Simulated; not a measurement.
# NiIr5Hf2, PBE: a self-consistent calculation at fixed positions

Program: an electronic-structure code (development build), plane waves with its own PAW datasets. The cell is a crystal's, with a point defect. It was generated, and needn't be a real material.

## Input

Lengths are in Å, energies in eV and positions fractional. Keys for the starting density, mixing and convergence are left out.

```yaml
crystal:
  lattice:
    - [3.924063, 0.000568, -3.914206]
    - [-0.001828, 3.921891, -0.002397]
    - [3.917471, -0.004225, 3.907614]
  atoms:
    - { symbol: Ni, position: [0.247061, 0.499551, 0.739618] }
    - { symbol: Ir, position: [0.742053, 0.501385, 0.246214] }
    - { symbol: Ir, position: [0.011778, 0.996491, 0.499118] }
    - { symbol: Ir, position: [0.50244, 0.992814, 0.998556] }
    - { symbol: Ir, position: [0.253963, 0.502032, 0.248458] }
    - { symbol: Ir, position: [0.748606, 0.503716, 0.738441] }
    - { symbol: Hf, position: [0.998578, 0.005412, 0.99737] }
    - { symbol: Hf, position: [0.494731, 0.997331, 0.498992] }
kpoints:
  mp_grid: { grid: [3, 5, 3], shift: [0.5, 0.5, 0.5] }
magnetization:
  spin_polarized: false
scf:
  occupations: { method: fermi_dirac }
  lower_state_search: "off"
hamiltonian:
  pseudopotentials: { kind: paw }
  xc: pbe
basis:
  ecutwfc: 420
```

## Result

- Free energy: -96964.6188 eV per cell, -12120.5773 eV per atom (its zero depends on the PAW datasets)
- Energy extrapolated to zero smearing: -96964.5119 eV per cell
- Valence electrons: 155
- k-points at the start of the run: 23
- Spin: not polarised

Electrons near each atom are the smooth valence density's integral over a sphere (radii in Å: Ni 1.38, Ir 1.40, Hf 1.40). The spheres may overlap, only waves up to 11 Å⁻¹ are summed, and the values aren't ionic charges.

| Atom | Electrons |
|---|---|
| Ni 1 | 17.80 |
| Ir 2 | 16.19 |
| Ir 3 | 16.16 |
| Ir 4 | 16.15 |
| Ir 5 | 16.16 |
| Ir 6 | 16.13 |
| Hf 7 | 24.28 |
| Hf 8 | 24.37 |

Long-wave Fourier components of the smooth valence density, as its integral over the cell times exp(-iG·r), in electrons:

| h k l | d, Å | Re | Im |
|---|---|---|---|
| 1 0 0 | 5.543 | -0.93 | -3.46 |
| 0 0 1 | 5.533 | -1.65 | 2.28 |
| 0 1 0 | 3.922 | 12.9 | 0.99 |
| 1 0 1 | 3.921 | 18.6 | 3.60 |
| 1 0 -1 | 3.911 | 12.9 | 0.85 |
| 0 1 -1 | 3.202 | 1.27 | 2.51 |
| 1 1 0 | 3.202 | 0.38 | 1.24 |
| 1 -1 0 | 3.201 | 0.82 | 3.59 |
| 0 1 1 | 3.197 | 1.33 | -3.89 |
| 1 -1 1 | 2.774 | 10.7 | 1.80 |
| 1 1 1 | 2.772 | 10.7 | -0.58 |
| 2 0 0 | 2.771 | 10.6 | -1.35 |
| 1 1 -1 | 2.771 | 18.6 | 1.20 |
| 1 -1 -1 | 2.768 | 18.6 | 2.41 |

This state isn't known to be the ground state.
